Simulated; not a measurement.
# Sm3Pd3Hg3, PBE +U: a self-consistent calculation at fixed positions

Program: an electronic-structure code (development build), plane waves with its own PAW datasets. The cell is strained, with displaced atoms. It was generated, and needn't be a real material.

## Input

Lengths are in Å, energies in eV and positions fractional. Keys for the starting density, mixing and convergence are left out.

```yaml
crystal:
  lattice:
    - [3.939695, 6.842905, 0.081641]
    - [-3.987387, 6.87044, 0.092244]
    - [-0.0053, 0.05019, 3.963073]
  atoms:
    - { symbol: Sm, position: [0.626824, 0.361864, 0.54359], spin: 5.0 }
    - { symbol: Sm, position: [0.423849, 0.986277, 0.466167], spin: 5.0 }
    - { symbol: Sm, position: [0.997246, 0.611988, 0.479724], spin: 5.0 }
    - { symbol: Pd, position: [0.993822, 0.012091, 0.529705], spin: 1.0 }
    - { symbol: Pd, position: [0.361793, 0.326274, 0.067935], spin: 1.0 }
    - { symbol: Pd, position: [0.728524, 0.632991, 0.94536], spin: 1.0 }
    - { symbol: Hg, position: [0.259706, 0.735804, 0.923164], spin: 0.0 }
    - { symbol: Hg, position: [0.737692, 0.964131, 0.982774], spin: 0.0 }
    - { symbol: Hg, position: [0.97793, 0.290126, 0.016641], spin: 0.0 }
kpoints:
  mp_grid: { grid: [3, 3, 5], shift: [0.5, 0.5, 0.5] }
magnetization:
  spin_polarized: true
scf:
  occupations: { method: fermi_dirac }
hamiltonian:
  pseudopotentials: { kind: paw }
  xc: pbe
  hubbard:
    projectors: all-electron-ortho-atomic
    sites: [{ species: Sm, l: f, u_eff: 5.49 }]
basis:
  ecutwfc: 420
```

## Result

- Free energy: -87094.9913 eV per cell, -9677.2213 eV per atom (its zero depends on the PAW datasets)
- Energy extrapolated to zero smearing: -87094.9246 eV per cell
- Valence electrons: 162
- k-points at the start of the run: 23
- Spin: collinear
- Total spin moment of the cell: about 18.2 μB

Electrons near each atom are the smooth valence density's integral over a sphere (radii in Å: Sm 1.40, Pd 1.40, Hg 1.40). The spheres may overlap, only waves up to 11 Å⁻¹ are summed, and the values aren't ionic charges. The spin moments are the program's own, from other spheres that don't overlap.

| Atom | Electrons | Spin moment, μB |
|---|---|---|
| Sm 1 | 13.88 | 5.80 |
| Sm 2 | 13.83 | 5.84 |
| Sm 3 | 13.90 | 5.76 |
| Pd 4 | 17.27 | -0.02 |
| Pd 5 | 17.26 | -0.03 |
| Pd 6 | 17.47 | -0.04 |
| Hg 7 | 18.61 | 0.00 |
| Hg 8 | 18.72 | 0.01 |
| Hg 9 | 18.73 | 0.00 |

Long-wave Fourier components of the smooth valence density, as its integral over the cell times exp(-iG·r), in electrons:

| h k l | d, Å | Re | Im |
|---|---|---|---|
| 0 1 0 | 6.883 | 3.55 | 0.46 |
| 1 1 0 | 6.855 | 1.61 | 4.24 |
| 1 0 0 | 6.842 | 10.9 | 10.7 |
| 1 2 0 | 3.971 | 5.05 | 4.73 |
| 1 -1 0 | 3.963 | 1.17 | -0.64 |
| 0 0 1 | 3.962 | 23.3 | 7.83 |
| 2 1 0 | 3.947 | 13.6 | -24.0 |
| 1 1 1 | 3.469 | -7.28 | 13.4 |
| 0 1 1 | 3.456 | -26.2 | 1.91 |
| 1 0 1 | 3.444 | -10.8 | 5.46 |
| 0 2 0 | 3.442 | 0.51 | 7.71 |
| 2 2 0 | 3.427 | 6.52 | -0.66 |
| 2 0 0 | 3.421 | -0.38 | 12.2 |
| 1 0 -1 | 3.413 | 1.58 | 1.35 |

This state isn't known to be the ground state. An open f shell has many self-consistent states, and a run often ends in a higher one.
